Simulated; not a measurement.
# B4Tm2, PBE +U: a self-consistent calculation at fixed positions

Program: an electronic-structure code (development build), plane waves with its own PAW datasets. The cell matches entry 1510846 of the Crystallography Open Database, at 0.978 times its volume per atom.

## Input

Lengths are in Å, energies in eV and positions fractional. Keys for the starting density, mixing and convergence are left out.

```yaml
crystal:
  lattice:
    - [3.23272976, 0.0, 0.0]
    - [-1.61636488, 2.79962158, 0.0]
    - [0.0, 0.0, 7.43806725]
  atoms:
    - { symbol: B, position: [0.3333, 0.6667, 0.25], spin: 0.0 }
    - { symbol: B, position: [0.3333, 0.6667, 0.75], spin: 0.0 }
    - { symbol: B, position: [0.6666, 0.3333, 0.25], spin: 0.0 }
    - { symbol: B, position: [0.6666, 0.3333, 0.75], spin: 0.0 }
    - { symbol: Tm, position: [0.0, 0.0, 0.0], spin: 2.0 }
    - { symbol: Tm, position: [0.0, 0.0, 0.5], spin: 2.0 }
kpoints:
  mp_grid: { grid: [6, 6, 3], shift: [0.0, 0.0, 0.5] }
magnetization:
  spin_polarized: true
scf:
  occupations: { method: fermi_dirac }
hamiltonian:
  pseudopotentials: { kind: paw }
  xc: pbe
  hubbard:
    projectors: all-electron-ortho-atomic
    sites: [{ species: Tm, l: f, u_eff: 6.08 }]
basis:
  ecutwfc: 420
```

## Result

- Free energy: -26448.0343 eV per cell, -4408.0057 eV per atom (its zero depends on the PAW datasets)
- Energy extrapolated to zero smearing: -26448.0065 eV per cell
- Valence electrons: 58
- k-points at the start of the run: 56 (the crystal's symmetry wasn't imposed)
- Spin: collinear
- Total spin moment of the cell: about 4.1 μB

Electrons near each atom are the smooth valence density's integral over a sphere (radii in Å: B 1.15, Tm 1.40). The spheres may overlap, only waves up to 11 Å⁻¹ are summed, and the values aren't ionic charges. The spin moments are the program's own, from other spheres that don't overlap.

| Atom | Electrons | Spin moment, μB |
|---|---|---|
| B 1 | 3.04 | 0.00 |
| B 2 | 3.05 | -0.01 |
| B 3 | 3.05 | -0.01 |
| B 4 | 3.04 | 0.00 |
| Tm 5 | 21.07 | 2.00 |
| Tm 6 | 21.07 | 2.00 |

Long-wave Fourier components of the smooth valence density, as its integral over the cell times exp(-iG·r), in electrons:

| h k l | d, Å | Re | Im |
|---|---|---|---|
| 0 0 2 | 3.719 | 27.6 | 0.00 |
| 1 0 0 | 2.800 | 27.3 | 0.00 |
| 1 -1 0 | 2.800 | 27.3 | 0.00 |
| 0 1 0 | 2.800 | 27.3 | 0.00 |
| 1 0 2 | 2.237 | 26.8 | 0.00 |
| 1 0 -2 | 2.237 | 26.8 | 0.00 |
| 1 -1 2 | 2.237 | 26.8 | 0.00 |
| 1 -1 -2 | 2.237 | 26.8 | 0.00 |
| 0 1 2 | 2.237 | 26.8 | 0.00 |
| 0 1 -2 | 2.237 | 26.8 | 0.00 |
| 0 0 4 | 1.859 | 22.4 | 0.00 |
| 1 -1 3 | 1.856 | 0.04 | 0.00 |
| 1 -1 -3 | 1.856 | -0.04 | 0.00 |
| 2 -1 0 | 1.616 | 18.1 | 0.00 |

This state isn't known to be the ground state. An open f shell has many self-consistent states, and a run often ends in a higher one.
